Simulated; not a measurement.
# Br4Lu4S4, a composed functional: a self-consistent calculation at fixed positions

Program: an electronic-structure code (development build), plane waves with its own PAW datasets. The cell is a known structure type with other elements put in, then strained and with its atoms displaced. It was generated, and needn't be a real material.

## Input

Lengths are in Å, energies in eV and positions fractional. Keys for the starting density, mixing and convergence are left out.

```yaml
crystal:
  lattice:
    - [6.911914, -0.016465, -0.03024]
    - [-1.12597, 6.819789, -0.002191]
    - [-0.03072, -0.007285, 6.958743]
  atoms:
    - { symbol: Br, position: [0.114887, 0.262573, 0.114229] }
    - { symbol: Br, position: [0.90774, 0.237286, 0.611659] }
    - { symbol: Br, position: [0.919191, 0.707511, 0.853708] }
    - { symbol: Br, position: [0.084649, 0.769853, 0.390187] }
    - { symbol: Lu, position: [0.296107, 0.201121, 0.489668] }
    - { symbol: Lu, position: [0.687019, 0.342135, 0.983167] }
    - { symbol: Lu, position: [0.662818, 0.802938, 0.588709] }
    - { symbol: Lu, position: [0.318692, 0.751231, 0.027297] }
    - { symbol: S, position: [0.516442, 0.985098, 0.256179] }
    - { symbol: S, position: [0.429733, 0.442721, 0.730607] }
    - { symbol: S, position: [0.443271, 0.003172, 0.788683] }
    - { symbol: S, position: [0.570669, 0.531386, 0.233813] }
kpoints:
  mp_grid: { grid: [3, 3, 3], shift: [0.5, 0.5, 0.0] }
magnetization:
  spin_polarized: false
scf:
  occupations: { method: fermi_dirac }
  lower_state_search: "off"
hamiltonian:
  pseudopotentials: { kind: paw }
  xc: { exchange: r2scan, correlation: pbe }
basis:
  ecutwfc: 500
```

## Result

- Free energy: -73782.9989 eV per cell, -6148.5832 eV per atom (its zero depends on the PAW datasets)
- Energy extrapolated to zero smearing: -73782.9989 eV per cell
- Valence electrons: 152
- k-points at the start of the run: 14
- Spin: not polarised

Electrons near each atom are the smooth valence density's integral over a sphere (radii in Å: Br 1.40, Lu 1.40, S 1.32). The spheres may overlap, only waves up to 11 Å⁻¹ are summed, and the values aren't ionic charges.

| Atom | Electrons |
|---|---|
| Br 1 | 6.12 |
| Br 2 | 6.13 |
| Br 3 | 6.21 |
| Br 4 | 6.12 |
| Lu 5 | 22.71 |
| Lu 6 | 22.74 |
| Lu 7 | 22.61 |
| Lu 8 | 22.78 |
| S 9 | 5.44 |
| S 10 | 5.50 |
| S 11 | 5.54 |
| S 12 | 5.44 |

Long-wave Fourier components of the smooth valence density, as the integral over the cell of the density times exp(-iG·r), in electrons:

| h k l | d, Å | Re | Im |
|---|---|---|---|
| 0 0 1 | 6.958 | 2.90 | 9.53 |
| 0 1 0 | 6.817 | 1.61 | 2.78 |
| 1 0 0 | 6.817 | -36.3 | -4.14 |
| 1 -1 0 | 5.276 | -0.11 | -7.12 |
| 1 0 -1 | 4.892 | 14.3 | 7.61 |
| 0 1 -1 | 4.875 | -20.2 | 4.59 |
| 0 1 1 | 4.864 | -28.3 | 6.74 |
| 1 0 1 | 4.848 | -21.0 | 0.84 |
| 1 1 0 | 4.465 | -4.57 | -18.0 |
| 1 -1 -1 | 4.215 | -47.0 | -17.2 |
| 1 -1 1 | 4.193 | -55.3 | -3.64 |
| 1 1 -1 | 3.771 | 64.8 | 0.97 |
| 1 1 1 | 3.746 | 59.6 | -18.9 |
| 0 0 2 | 3.479 | 49.5 | -16.4 |

This state isn't known to be the ground state.
